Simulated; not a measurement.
# ReScBa2O6, PBE +U: a self-consistent calculation at fixed positions

Program: an electronic-structure code (development build), plane waves with its own PAW datasets. The cell is a known structure type with other elements put in, at an estimated volume. It was generated, and needn't be a real material.

## Input

Lengths are in Å, energies in eV and positions fractional. Keys for the starting density, mixing and convergence are left out.

```yaml
crystal:
  lattice:
    - [0.0, 4.04375345, 4.04375345]
    - [4.04375345, 0.0, 4.04375345]
    - [4.04375345, 4.04375345, 0.0]
  atoms:
    - { symbol: Re, position: [0.0, 0.0, 0.0], spin: 2.0 }
    - { symbol: Sc, position: [0.5, 0.5, 0.5] }
    - { symbol: Ba, position: [0.25, 0.25, 0.25] }
    - { symbol: Ba, position: [0.75, 0.75, 0.75] }
    - { symbol: O, position: [0.762132698, 0.237867302, 0.237867302] }
    - { symbol: O, position: [0.237867302, 0.762132698, 0.762132698] }
    - { symbol: O, position: [0.237867302, 0.762132698, 0.237867302] }
    - { symbol: O, position: [0.762132698, 0.237867302, 0.762132698] }
    - { symbol: O, position: [0.237867302, 0.237867302, 0.762132698] }
    - { symbol: O, position: [0.762132698, 0.762132698, 0.237867302] }
kpoints:
  mp_grid: { grid: [4, 4, 4], shift: [0.0, 0.0, 0.0] }
magnetization:
  spin_polarized: true
scf:
  occupations: { method: fermi_dirac, width: 0.0224 }
hamiltonian:
  pseudopotentials: { kind: paw }
  xc: pbe
  hubbard:
    projectors: all-electron-ortho-atomic
    sites: [{ species: Re, l: d, u_eff: 1.45 }]
basis:
  ecutwfc: 420
```

## Result

- Free energy: -28317.5615 eV per cell, -2831.7562 eV per atom (its zero depends on the PAW datasets)
- Energy extrapolated to zero smearing: -28317.5595 eV per cell
- Valence electrons: 82
- k-points at the start of the run: 8
- Spin: collinear
- Total spin moment of the cell: about 2.0 μB

Electrons near each atom are the smooth valence density's integral over a sphere (radii in Å: Re 1.40, Sc 1.40, Ba 1.40, O 0.95). The spheres may overlap, only waves up to 11 Å⁻¹ are summed, and the values aren't ionic charges. The spin moments are the program's own, from other spheres that don't overlap.

| Atom | Electrons | Spin moment, μB |
|---|---|---|
| Re 1 | 14.76 | 0.82 |
| Sc 2 | 10.04 | 0.08 |
| Ba 3 | 7.43 | 0.01 |
| Ba 4 | 7.43 | 0.01 |
| O 5 | 5.76 | 0.03 |
| O 6 | 5.76 | 0.03 |
| O 7 | 5.76 | 0.03 |
| O 8 | 5.76 | 0.03 |
| O 9 | 5.76 | 0.03 |
| O 10 | 5.76 | 0.03 |

Eigenvalues of the Hubbard occupation matrices (spin up; spin down):

- Re 1 5d: 0.41 0.41 0.78 0.78 0.78; 0.32 0.32 0.32 0.39 0.39

Long-wave Fourier components of the smooth valence density, as its integral over the cell times exp(-iG·r), in electrons:

| h k l | d, Å | Re | Im |
|---|---|---|---|
| 0 0 1 | 4.669 | 5.31 | 0.00 |
| 0 1 0 | 4.669 | 5.31 | 0.00 |
| 1 0 0 | 4.669 | 5.31 | 0.00 |
| 1 1 1 | 4.669 | 5.31 | 0.00 |
| 0 1 1 | 4.044 | 17.9 | 0.00 |
| 1 0 1 | 4.044 | 17.9 | 0.00 |
| 1 1 0 | 4.044 | 17.9 | 0.00 |
| 0 1 -1 | 2.859 | 11.4 | 0.00 |
| 1 0 -1 | 2.859 | 11.4 | 0.00 |
| 1 1 2 | 2.859 | 11.4 | 0.00 |
| 1 2 1 | 2.859 | 11.4 | 0.00 |
| 1 -1 0 | 2.859 | 11.4 | 0.00 |
| 2 1 1 | 2.859 | 11.4 | 0.00 |
| 0 1 2 | 2.438 | 0.53 | 0.00 |

This state isn't known to be the ground state.
